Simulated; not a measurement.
# B6Cr4, a composed functional: a self-consistent calculation at fixed positions

Program: an electronic-structure code (development build), plane waves with its own PAW datasets. The cell is strained, with displaced atoms. It was generated, and needn't be a real material.

## Input

Lengths are in Å, energies in eV and positions fractional. Keys for the starting density, mixing and convergence are left out.

```yaml
crystal:
  lattice:
    - [2.971119, -0.004088, 0.011583]
    - [1.497793, -8.892783, -0.019937]
    - [-0.011306, -0.008391, -2.883812]
  atoms:
    - { symbol: B, position: [0.02865, 0.952667, 0.700446] }
    - { symbol: B, position: [0.978353, 0.058237, 0.280266] }
    - { symbol: Cr, position: [0.72103, 0.607302, 0.736288] }
    - { symbol: Cr, position: [0.284668, 0.408826, 0.225477] }
    - { symbol: B, position: [0.826036, 0.342214, 0.775391] }
    - { symbol: B, position: [0.158953, 0.668005, 0.245185] }
    - { symbol: B, position: [0.154104, 0.768215, 0.737391] }
    - { symbol: B, position: [0.867422, 0.235814, 0.253468] }
    - { symbol: Cr, position: [0.434258, 0.143245, 0.743001] }
    - { symbol: Cr, position: [0.543031, 0.851161, 0.240923] }
kpoints:
  mp_grid: { grid: [6, 2, 6], shift: [0.0, 0.0, 0.5] }
magnetization:
  spin_polarized: false
scf:
  occupations: { method: fermi_dirac }
  lower_state_search: "off"
hamiltonian:
  pseudopotentials: { kind: paw }
  xc: { exchange: { b88: 0.61, rpbe: 0.39 }, correlation: lda }
basis:
  ecutwfc: 420
```

## Result

- Free energy: -14598.6958 eV per cell, -1459.8696 eV per atom (its zero depends on the PAW datasets)
- Energy extrapolated to zero smearing: -14598.5808 eV per cell
- Valence electrons: 74
- k-points at the start of the run: 36
- Spin: not polarised

Electrons near each atom are the smooth valence density's integral over a sphere (radii in Å: B 1.15, Cr 1.40). The spheres may overlap, only waves up to 11 Å⁻¹ are summed, and the values aren't ionic charges.

| Atom | Electrons |
|---|---|
| B 1 | 3.77 |
| B 2 | 3.86 |
| Cr 3 | 14.40 |
| Cr 4 | 14.24 |
| B 5 | 3.55 |
| B 6 | 3.68 |
| B 7 | 4.00 |
| B 8 | 3.88 |
| Cr 9 | 14.33 |
| Cr 10 | 14.43 |

Long-wave Fourier components of the smooth valence density, as its integral over the cell times exp(-iG·r), in electrons:

| h k l | d, Å | Re | Im |
|---|---|---|---|
| 0 1 0 | 8.891 | -2.53 | 1.29 |
| 0 2 0 | 4.445 | -1.53 | -0.97 |
| 0 3 0 | 2.963 | -8.27 | -2.22 |
| 1 1 0 | 2.932 | -16.7 | -1.23 |
| 1 0 0 | 2.929 | -15.3 | -1.34 |
| 0 0 1 | 2.884 | 0.12 | 0.01 |
| 0 1 1 | 2.748 | 1.24 | -0.10 |
| 0 1 -1 | 2.738 | -3.89 | -1.43 |
| 1 2 0 | 2.659 | 12.3 | -2.01 |
| 1 -1 0 | 2.653 | 5.36 | 0.05 |
| 0 2 1 | 2.426 | 26.9 | 1.92 |
| 0 2 -1 | 2.413 | -27.1 | 3.42 |
| 1 3 0 | 2.283 | -3.08 | 3.97 |
| 1 -2 0 | 2.277 | -5.58 | -0.66 |

This state isn't known to be the ground state.
